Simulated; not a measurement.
# ZnKRb2F6, revPBE: a self-consistent calculation at fixed positions

Program: an electronic-structure code (development build), plane waves with its own PAW datasets. The cell is a known structure type with other elements put in, then strained and with its atoms displaced. It was generated, and needn't be a real material.

## Input

Lengths are in Å, energies in eV and positions fractional. Keys for the starting density, mixing and convergence are left out.

```yaml
crystal:
  lattice:
    - [-0.048833, 6.410696, 0.00593]
    - [6.247822, -0.048833, 0.081317]
    - [3.041868, 3.176729, -4.295724]
  atoms:
    - { symbol: Zn, position: [0.993119, 0.992007, 0.015926] }
    - { symbol: K, position: [0.505848, 0.523396, 0.979611] }
    - { symbol: Rb, position: [0.746757, 0.250898, 0.512423] }
    - { symbol: Rb, position: [0.261076, 0.76052, 0.491698] }
    - { symbol: F, position: [0.254199, 0.79812, 0.988519] }
    - { symbol: F, position: [0.788647, 0.715704, 0.024156] }
    - { symbol: F, position: [0.747036, 0.213074, 0.983618] }
    - { symbol: F, position: [0.185681, 0.247488, 0.014678] }
    - { symbol: F, position: [0.180827, 0.198085, 0.587141] }
    - { symbol: F, position: [0.787385, 0.790552, 0.428914] }
kpoints:
  mp_grid: { grid: [4, 4, 4], shift: [0.5, 0.0, 0.5] }
magnetization:
  spin_polarized: false
scf:
  occupations: { method: fermi_dirac, width: 0.0254 }
  lower_state_search: "off"
hamiltonian:
  pseudopotentials: { kind: paw }
  xc: revpbe
basis:
  ecutwfc: 420
```

## Result

- Free energy: -16273.9161 eV per cell, -1627.3916 eV per atom (its zero depends on the PAW datasets)
- Energy extrapolated to zero smearing: -16273.9019 eV per cell
- Valence electrons: 81
- k-points at the start of the run: 32
- Spin: not polarised

Electrons near each atom are the smooth valence density's integral over a sphere (radii in Å: Zn 1.40, K 1.40, Rb 1.40, F 0.96). The spheres may overlap, only waves up to 11 Å⁻¹ are summed, and the values aren't ionic charges.

| Atom | Electrons |
|---|---|
| Zn 1 | 12.01 |
| K 2 | 7.98 |
| Rb 3 | 7.47 |
| Rb 4 | 7.46 |
| F 5 | 6.69 |
| F 6 | 6.67 |
| F 7 | 6.67 |
| F 8 | 6.68 |
| F 9 | 6.67 |
| F 10 | 6.72 |

Long-wave Fourier components of the smooth valence density, as its integral over the cell times exp(-iG·r), in electrons:

| h k l | d, Å | Re | Im |
|---|---|---|---|
| 1 0 0 | 5.161 | 10.6 | 1.49 |
| 1 0 1 | 5.150 | 8.98 | -1.32 |
| 0 1 0 | 5.133 | 9.43 | 1.37 |
| 0 1 1 | 5.007 | 8.90 | -0.21 |
| 1 -1 0 | 4.508 | 16.1 | 0.54 |
| 1 1 1 | 4.439 | 16.7 | 1.20 |
| 0 0 1 | 4.338 | 18.4 | 0.16 |
| 2 0 1 | 3.205 | 13.7 | 0.02 |
| 1 -1 1 | 3.154 | 11.4 | -2.73 |
| 1 1 0 | 3.135 | 13.4 | -4.53 |
| 0 2 1 | 3.123 | 12.9 | -2.76 |
| 1 -1 -1 | 3.099 | 12.2 | 1.32 |
| 1 1 2 | 3.072 | 11.5 | 0.34 |
| 2 -1 1 | 2.733 | 9.73 | -2.11 |

This state isn't known to be the ground state.
